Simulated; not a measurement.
# SmAs, LDA +U with spin-orbit coupling: a self-consistent calculation at fixed positions

Program: an electronic-structure code (development build), plane waves with its own PAW datasets. The cell is a known structure type with other elements put in, at an estimated volume. It was generated, and needn't be a real material.

## Input

Lengths are in Å, energies in eV and positions fractional. Keys for the starting density, mixing and convergence are left out.

```yaml
crystal:
  lattice:
    - [0.0, 2.96084695, 2.96084695]
    - [2.96084695, 0.0, 2.96084695]
    - [2.96084695, 2.96084695, 0.0]
  atoms:
    - { symbol: Sm, position: [0.0, 0.0, 0.0] }
    - { symbol: As, position: [0.5, 0.5, 0.5] }
kpoints:
  mp_grid: { grid: [5, 5, 5], shift: [0.0, 0.0, 0.0] }
magnetization:
  noncollinear: true
  spin_orbit: true
scf:
  occupations: { method: fermi_dirac, width: 0.0318 }
hamiltonian:
  pseudopotentials: { kind: paw_fr }
  xc: lda
  hubbard:
    projectors: all-electron-ortho-atomic
    sites: [{ species: Sm, l: f, u_eff: 3.62 }]
basis:
  ecutwfc: 420
```

## Result

- Free energy: -12828.6037 eV per cell, -6414.3019 eV per atom (its zero depends on the PAW datasets)
- Energy extrapolated to zero smearing: -12828.5935 eV per cell
- Valence electrons: 31
- k-points at the start of the run: 63 (the crystal's symmetry wasn't imposed)
- Spin: spinor wavefunctions, with every site's spin moment under 0.01 μB

Electrons near each atom are the smooth valence density's integral over a sphere (radii in Å: Sm 1.40, As 1.40). The spheres may overlap, only waves up to 11 Å⁻¹ are summed, and the values aren't ionic charges.

| Atom | Electrons |
|---|---|
| Sm 1 | 13.70 |
| As 2 | 14.20 |

Eigenvalues of the Hubbard occupation matrices (spin and orbital together):

- Sm 1 4f: 0.00 0.00 0.01 0.01 0.01 0.01 0.01 0.01 0.76 0.76 0.97 0.97 0.99 0.99

Long-wave Fourier components of the smooth valence density, as its integral over the cell times exp(-iG·r), in electrons:

| h k l | d, Å | Re | Im |
|---|---|---|---|
| 0 1 0 | 3.419 | -1.23 | 0.00 |
| 1 0 0 | 3.419 | -1.23 | 0.00 |
| 0 0 1 | 3.419 | -1.23 | 0.00 |
| 1 1 1 | 3.419 | -1.24 | 0.00 |
| 0 1 1 | 2.961 | 18.6 | 0.00 |
| 1 0 1 | 2.961 | 18.6 | 0.00 |
| 1 1 0 | 2.961 | 18.6 | 0.00 |
| 0 1 -1 | 2.094 | 13.0 | 0.00 |
| 1 0 -1 | 2.094 | 13.0 | 0.00 |
| 1 1 2 | 2.094 | 13.0 | 0.00 |
| 1 2 1 | 2.094 | 13.0 | 0.00 |
| 1 -1 0 | 2.094 | 13.0 | 0.00 |
| 2 1 1 | 2.094 | 13.0 | 0.00 |
| 0 2 1 | 1.786 | -2.14 | 0.00 |

A later search on this cell and these settings reached a state 1800 meV per atom lower, so the state above isn't the ground state. An open f shell has many self-consistent states, and a run often ends in a higher one.
